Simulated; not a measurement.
# Tl2Ta2S4, r2SCAN: a self-consistent calculation at fixed positions

Program: an electronic-structure code (development build), plane waves with its own PAW datasets. The cell is a known structure type with other elements put in, at an estimated volume, with no exact symmetry. It was generated, and needn't be a real material.

## Input

Lengths are in Å, energies in eV and positions fractional. Keys for the starting density, mixing and convergence are left out.

```yaml
crystal:
  lattice:
    - [0.00245024, -0.00237005, 6.15596678]
    - [3.86519611, -3.86220632, 3.08100833]
    - [3.86288743, 3.86234789, -3.0779334]
  atoms:
    - { symbol: Tl, position: [0.25592, 0.996272, 0.006963] }
    - { symbol: Tl, position: [0.749134, 0.000686, 0.993618] }
    - { symbol: Ta, position: [0.757299, 0.495916, 0.501431] }
    - { symbol: Ta, position: [0.253266, 0.500153, 0.49794] }
    - { symbol: S, position: [0.661808, 0.499802, 0.825184] }
    - { symbol: S, position: [0.154114, 0.181296, 0.502321] }
    - { symbol: S, position: [0.343127, 0.497824, 0.181993] }
    - { symbol: S, position: [0.858276, 0.80799, 0.508032] }
kpoints:
  mp_grid: { grid: [4, 4, 4], shift: [0.0, 0.5, 0.5] }
magnetization:
  spin_polarized: false
scf:
  occupations: { method: fermi_dirac }
  lower_state_search: "off"
hamiltonian:
  pseudopotentials: { kind: paw }
  xc: r2scan
basis:
  ecutwfc: 500
```

## Result

- Free energy: -46433.9568 eV per cell, -5804.2446 eV per atom (its zero depends on the PAW datasets)
- Energy extrapolated to zero smearing: -46433.8696 eV per cell
- Valence electrons: 76
- k-points at the start of the run: 32
- Spin: not polarised

Electrons near each atom are the smooth valence density's integral over a sphere (radii in Å: Tl 1.40, Ta 1.40, S 1.32). The spheres may overlap, only waves up to 11 Å⁻¹ are summed, and the values aren't ionic charges.

| Atom | Electrons |
|---|---|
| Tl 1 | 11.21 |
| Tl 2 | 11.21 |
| Ta 3 | 11.55 |
| Ta 4 | 11.56 |
| S 5 | 5.53 |
| S 6 | 5.59 |
| S 7 | 5.58 |
| S 8 | 5.62 |

Long-wave Fourier components of the smooth valence density, as its integral over the cell times exp(-iG·r), in electrons:

| h k l | d, Å | Re | Im |
|---|---|---|---|
| 0 0 1 | 5.463 | -5.08 | 0.14 |
| 0 1 0 | 5.462 | -5.52 | 0.00 |
| 1 1 0 | 4.817 | 0.11 | -0.01 |
| 1 1 -1 | 4.815 | 0.39 | 0.06 |
| 1 0 -1 | 4.813 | -0.16 | 0.06 |
| 1 0 0 | 4.812 | 0.34 | -0.13 |
| 0 1 1 | 3.864 | 27.8 | 0.41 |
| 0 1 -1 | 3.861 | 28.1 | 0.11 |
| 2 1 -1 | 3.078 | -16.6 | 1.00 |
| 1 2 0 | 3.015 | -8.28 | -0.16 |
| 1 1 1 | 3.014 | 7.43 | -0.28 |
| 1 2 -1 | 3.014 | 9.18 | 0.37 |
| 1 0 -2 | 3.013 | 9.16 | 0.23 |
| 1 1 -2 | 3.013 | -6.87 | -0.37 |

This state isn't known to be the ground state.
